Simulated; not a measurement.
# La3Sn7Co2, r2SCAN: a self-consistent calculation at fixed positions

Program: an electronic-structure code (development build), plane waves with its own PAW datasets. The cell is disordered. It was generated, and needn't be a real material.

## Input

Lengths are in Å, energies in eV and positions fractional. Keys for the starting density, mixing and convergence are left out.

```yaml
crystal:
  lattice:
    - [7.29387, -0.351278, -0.831386]
    - [-1.057847, 6.669027, 0.889266]
    - [0.595591, 0.499401, 6.283123]
  atoms:
    - { symbol: La, position: [0.188924, 0.315053, 0.005309] }
    - { symbol: La, position: [0.776861, 0.471557, 0.19868] }
    - { symbol: Sn, position: [0.037733, 0.218023, 0.48236] }
    - { symbol: Sn, position: [0.858077, 0.44485, 0.728089] }
    - { symbol: La, position: [0.157988, 0.76057, 0.425676] }
    - { symbol: Sn, position: [0.602261, 0.68955, 0.66344] }
    - { symbol: Sn, position: [0.00105, 0.866724, 0.890423] }
    - { symbol: Sn, position: [0.396875, 0.439953, 0.412651] }
    - { symbol: Sn, position: [0.33028, 0.082162, 0.690977] }
    - { symbol: Sn, position: [0.715619, 0.916721, 0.262335] }
    - { symbol: Co, position: [0.67999, 0.115816, 0.588421] }
    - { symbol: Co, position: [0.412107, 0.836215, 0.031925] }
kpoints:
  mp_grid: { grid: [3, 3, 3], shift: [0.0, 0.5, 0.0] }
magnetization:
  spin_polarized: false
scf:
  occupations: { method: fermi_dirac }
  lower_state_search: "off"
hamiltonian:
  pseudopotentials: { kind: paw }
  xc: r2scan
basis:
  ecutwfc: 500
```

## Result

- Free energy: -71325.1286 eV per cell, -5943.7607 eV per atom (its zero depends on the PAW datasets)
- Energy extrapolated to zero smearing: -71324.9418 eV per cell
- Valence electrons: 165
- k-points at the start of the run: 14
- Spin: not polarised

Electrons near each atom are the smooth valence density's integral over a sphere (radii in Å: La 1.40, Sn 1.40, Co 1.39). The spheres may overlap, only waves up to 11 Å⁻¹ are summed, and the values aren't ionic charges.

| Atom | Electrons |
|---|---|
| La 1 | 8.26 |
| La 2 | 8.33 |
| Sn 3 | 12.52 |
| Sn 4 | 12.53 |
| La 5 | 8.31 |
| Sn 6 | 12.36 |
| Sn 7 | 12.33 |
| Sn 8 | 12.54 |
| Sn 9 | 12.62 |
| Sn 10 | 12.31 |
| Co 11 | 16.52 |
| Co 12 | 16.28 |

Long-wave Fourier components of the smooth valence density, as its integral over the cell times exp(-iG·r), in electrons:

| h k l | d, Å | Re | Im |
|---|---|---|---|
| 1 0 0 | 7.175 | -6.97 | 7.12 |
| 0 1 0 | 6.527 | 13.2 | 2.08 |
| 0 0 1 | 6.212 | -20.6 | 14.7 |
| 1 -1 0 | 5.447 | -4.07 | 11.1 |
| 0 1 1 | 5.005 | 11.0 | 31.8 |
| 1 0 1 | 4.743 | 0.33 | -8.66 |
| 1 0 -1 | 4.651 | 6.73 | -15.4 |
| 1 -1 -1 | 4.427 | -23.4 | -3.22 |
| 1 1 0 | 4.381 | -6.59 | -15.4 |
| 0 1 -1 | 4.122 | -2.07 | 19.4 |
| 1 1 1 | 3.844 | 7.10 | -18.8 |
| 1 -1 1 | 3.829 | 13.7 | -14.6 |
| 2 0 0 | 3.587 | -5.94 | 3.87 |
| 2 -1 0 | 3.476 | -3.16 | -25.3 |

This state isn't known to be the ground state.
